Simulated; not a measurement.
# B8Fe3Cs2, a composed functional: a self-consistent calculation at fixed positions

Program: an electronic-structure code (development build), plane waves with its own PAW datasets. The cell is a known structure type with other elements put in, at an estimated volume. It was generated, and needn't be a real material.

## Input

Lengths are in Å, energies in eV and positions fractional. Keys for the starting density, mixing and convergence are left out.

```yaml
crystal:
  lattice:
    - [5.237488, 0.0, 0.0]
    - [2.618744, -7.623408, 0.0]
    - [1.673216, 0.0, -5.134378]
  atoms:
    - { symbol: B, position: [0.72101, 0.38498, 0.0633] }
    - { symbol: B, position: [0.10599, 0.61502, 0.0633] }
    - { symbol: Fe, position: [0.31906, 0.38868, 0.2081] }
    - { symbol: Fe, position: [0.70774, 0.61132, 0.2081] }
    - { symbol: Fe, position: [0.6267, 0.0, 0.133] }
    - { symbol: Cs, position: [0.74582, 0.24876, 0.5707] }
    - { symbol: Cs, position: [0.99458, 0.75124, 0.5707] }
    - { symbol: B, position: [0.9798, 0.0, 0.9] }
    - { symbol: B, position: [0.5067, 0.0, 0.4971] }
    - { symbol: B, position: [0.31705, 0.1963, 0.012] }
    - { symbol: B, position: [0.51335, 0.8037, 0.012] }
    - { symbol: B, position: [0.16879, 0.38982, 0.5705] }
    - { symbol: B, position: [0.55861, 0.61018, 0.5705] }
kpoints:
  mp_grid: { grid: [4, 3, 4], shift: [0.0, 0.5, 0.5] }
magnetization:
  spin_polarized: false
scf:
  occupations: { method: fermi_dirac }
  lower_state_search: "off"
hamiltonian:
  pseudopotentials: { kind: paw }
  xc: { exchange: r2scan, correlation: pbe }
basis:
  ecutwfc: 500
```

## Result

- Free energy: -26052.3494 eV per cell, -2004.0269 eV per atom (its zero depends on the PAW datasets)
- Energy extrapolated to zero smearing: -26052.2366 eV per cell
- Valence electrons: 90
- k-points at the start of the run: 24
- Spin: not polarised

Electrons near each atom are the smooth valence density's integral over a sphere (radii in Å: B 1.15, Fe 1.40, Cs 1.40). The spheres may overlap, only waves up to 11 Å⁻¹ are summed, and the values aren't ionic charges.

| Atom | Electrons |
|---|---|
| B 1 | 2.47 |
| B 2 | 2.47 |
| Fe 3 | 16.35 |
| Fe 4 | 16.35 |
| Fe 5 | 16.29 |
| Cs 6 | 6.85 |
| Cs 7 | 6.85 |
| B 8 | 2.40 |
| B 9 | 2.40 |
| B 10 | 2.44 |
| B 11 | 2.44 |
| B 12 | 2.46 |
| B 13 | 2.46 |

Long-wave Fourier components of the smooth valence density, as its integral over the cell times exp(-iG·r), in electrons:

| h k l | d, Å | Re | Im |
|---|---|---|---|
| 0 1 0 | 7.623 | -8.90 | 0.00 |
| 0 0 1 | 5.134 | 10.2 | -31.6 |
| 1 0 0 | 4.734 | -16.4 | 14.8 |
| 1 1 0 | 4.734 | -16.4 | 14.8 |
| 0 1 1 | 4.259 | 4.50 | 10.8 |
| 0 1 -1 | 4.259 | 4.50 | -10.8 |
| 1 0 1 | 4.141 | -4.28 | 20.4 |
| 1 1 1 | 4.141 | -4.28 | 20.4 |
| 0 2 0 | 3.812 | 10.5 | 0.00 |
| 1 2 0 | 3.557 | 9.27 | 4.46 |
| 1 -1 0 | 3.557 | 9.27 | 4.46 |
| 1 2 1 | 3.284 | 7.39 | -6.83 |
| 1 -1 1 | 3.284 | 7.39 | -6.83 |
| 0 2 1 | 3.061 | 12.0 | -14.1 |

This state isn't known to be the ground state.
